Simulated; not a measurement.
# F6KVRb2, PBEsol: a self-consistent calculation at fixed positions

Program: an electronic-structure code (development build), plane waves with its own PAW datasets. The cell is a known structure type with other elements put in, at an estimated volume. It was generated, and needn't be a real material.

## Input

Lengths are in Å, energies in eV and positions fractional. Keys for the starting density, mixing and convergence are left out.

```yaml
crystal:
  lattice:
    - [0.0, 4.519157, 4.519157]
    - [4.519157, 0.0, 4.519157]
    - [4.519157, 4.519157, 0.0]
  atoms:
    - { symbol: F, position: [0.785, 0.215, 0.215] }
    - { symbol: F, position: [0.215, 0.785, 0.215] }
    - { symbol: F, position: [0.215, 0.785, 0.785] }
    - { symbol: F, position: [0.785, 0.215, 0.785] }
    - { symbol: F, position: [0.215, 0.215, 0.785] }
    - { symbol: F, position: [0.785, 0.785, 0.215] }
    - { symbol: K, position: [0.5, 0.5, 0.5] }
    - { symbol: V, position: [0.0, 0.0, 0.0] }
    - { symbol: Rb, position: [0.25, 0.25, 0.25] }
    - { symbol: Rb, position: [0.75, 0.75, 0.75] }
kpoints:
  mp_grid: { grid: [4, 4, 4], shift: [0.0, 0.0, 0.0] }
magnetization:
  spin_polarized: false
scf:
  occupations: { method: fermi_dirac }
  lower_state_search: "off"
hamiltonian:
  pseudopotentials: { kind: paw }
  xc: pbesol
basis:
  ecutwfc: 420
```

## Result

- Free energy: -15649.1204 eV per cell, -1564.9120 eV per atom (its zero depends on the PAW datasets)
- Energy extrapolated to zero smearing: -15648.9319 eV per cell
- Valence electrons: 82
- k-points at the start of the run: 8
- Spin: not polarised

Electrons near each atom are the smooth valence density's integral over a sphere (radii in Å: F 0.96, K 1.40, V 1.40, Rb 1.40). The spheres may overlap, only waves up to 11 Å⁻¹ are summed, and the values aren't ionic charges.

| Atom | Electrons |
|---|---|
| F 1 | 6.70 |
| F 2 | 6.70 |
| F 3 | 6.70 |
| F 4 | 6.70 |
| F 5 | 6.70 |
| F 6 | 6.70 |
| K 7 | 7.90 |
| V 8 | 13.01 |
| Rb 9 | 7.43 |
| Rb 10 | 7.43 |

Long-wave Fourier components of the smooth valence density, as its integral over the cell times exp(-iG·r), in electrons:

| h k l | d, Å | Re | Im |
|---|---|---|---|
| 0 0 1 | 5.218 | 12.2 | 0.00 |
| 0 1 0 | 5.218 | 12.2 | 0.00 |
| 1 0 0 | 5.218 | 12.2 | 0.00 |
| 1 1 1 | 5.218 | 12.2 | 0.00 |
| 0 1 1 | 4.519 | 18.7 | 0.00 |
| 1 0 1 | 4.519 | 18.7 | 0.00 |
| 1 1 0 | 4.519 | 18.7 | 0.00 |
| 1 2 1 | 3.196 | 13.7 | 0.00 |
| 2 1 1 | 3.196 | 13.7 | 0.00 |
| 0 1 -1 | 3.196 | 13.7 | 0.00 |
| 1 0 -1 | 3.196 | 13.7 | 0.00 |
| 1 1 2 | 3.196 | 13.7 | 0.00 |
| 1 -1 0 | 3.196 | 13.7 | 0.00 |
| 0 1 2 | 2.725 | 1.20 | 0.00 |

This state isn't known to be the ground state.
